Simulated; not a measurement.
# N2Fe4O8, a composed functional +U: a self-consistent calculation at fixed positions

Program: an electronic-structure code (development build), plane waves with its own PAW datasets. The cell is a known structure type with other elements put in, then strained and with its atoms displaced. It was generated, and needn't be a real material.

## Input

Lengths are in Å, energies in eV and positions fractional. Keys for the starting density, mixing and convergence are left out.

```yaml
crystal:
  lattice:
    - [0.012347, 4.094781, 4.054339]
    - [4.111167, -0.004007, 4.070693]
    - [4.133948, 4.133916, -0.026788]
  atoms:
    - { symbol: "N", position: [0.126156, 0.12746, 0.119894] }
    - { symbol: "N", position: [0.848425, 0.837805, 0.928243] }
    - { symbol: Fe, position: [0.52576, 0.48037, 0.497541] }
    - { symbol: Fe, position: [0.998425, 0.47754, 0.521029] }
    - { symbol: Fe, position: [0.503297, 0.507648, 0.997122] }
    - { symbol: Fe, position: [0.531679, 0.988852, 0.498636] }
    - { symbol: O, position: [0.271252, 0.226992, 0.249074] }
    - { symbol: O, position: [0.280389, 0.749805, 0.704917] }
    - { symbol: O, position: [0.230081, 0.216041, 0.75819] }
    - { symbol: O, position: [0.748124, 0.245624, 0.74969] }
    - { symbol: O, position: [0.749017, 0.232808, 0.20884] }
    - { symbol: O, position: [0.748383, 0.77847, 0.772052] }
    - { symbol: O, position: [0.250458, 0.736127, 0.260607] }
    - { symbol: O, position: [0.785872, 0.734947, 0.239625] }
kpoints:
  mp_grid: { grid: [4, 4, 4], shift: [0.5, 0.0, 0.0] }
magnetization:
  spin_polarized: false
scf:
  occupations: { method: gaussian, width: 0.1887 }
  lower_state_search: "off"
hamiltonian:
  pseudopotentials: { kind: paw }
  xc: { exchange: slater, correlation: lyp }
  hubbard:
    projectors: all-electron-ortho-atomic
    sites: [{ species: Fe, l: d, u: 7.13, j: 0.79 }]
basis:
  ecutwfc: 420
```

## Result

- Free energy: -22654.5325 eV per cell, -1618.1809 eV per atom (its zero depends on the PAW datasets)
- Energy extrapolated to zero smearing: -22654.4764 eV per cell
- Valence electrons: 122
- k-points at the start of the run: 32
- Spin: not polarised

Electrons near each atom are the smooth valence density's integral over a sphere (radii in Å: N 1.02, Fe 1.40, O 0.95). The spheres may overlap, only waves up to 11 Å⁻¹ are summed, and the values aren't ionic charges.

| Atom | Electrons |
|---|---|
| N 1 | 4.21 |
| N 2 | 4.58 |
| Fe 3 | 15.86 |
| Fe 4 | 15.97 |
| Fe 5 | 16.03 |
| Fe 6 | 16.11 |
| O 7 | 5.47 |
| O 8 | 5.47 |
| O 9 | 5.51 |
| O 10 | 5.51 |
| O 11 | 5.56 |
| O 12 | 5.58 |
| O 13 | 5.47 |
| O 14 | 5.61 |

Eigenvalues of the Hubbard occupation matrices (for one spin):

- Fe 3 3d: 0.16 0.21 0.94 0.96 0.98
- Fe 4 3d: 0.15 0.21 0.94 0.97 0.99
- Fe 5 3d: 0.18 0.21 0.93 0.96 0.98
- Fe 6 3d: 0.16 0.22 0.95 0.95 0.97

Long-wave Fourier components of the smooth valence density, as its integral over the cell times exp(-iG·r), in electrons:

| h k l | d, Å | Re | Im |
|---|---|---|---|
| 0 0 1 | 4.771 | -19.8 | 0.75 |
| 0 1 0 | 4.737 | -19.6 | -1.47 |
| 1 1 1 | 4.730 | 22.9 | -1.08 |
| 1 0 0 | 4.711 | -21.7 | 5.55 |
| 0 1 1 | 4.116 | 1.03 | 0.70 |
| 1 0 1 | 4.116 | 0.22 | 0.16 |
| 1 1 0 | 4.076 | -0.69 | -1.94 |
| 1 1 2 | 2.923 | -4.97 | -2.10 |
| 0 1 -1 | 2.912 | 4.76 | 2.22 |
| 1 0 -1 | 2.900 | 5.77 | -0.34 |
| 1 -1 0 | 2.898 | 5.18 | 1.04 |
| 1 2 1 | 2.893 | -4.96 | -5.99 |
| 2 1 1 | 2.881 | -5.14 | 0.64 |
| 1 0 2 | 2.493 | -22.5 | 1.34 |

This state isn't known to be the ground state.
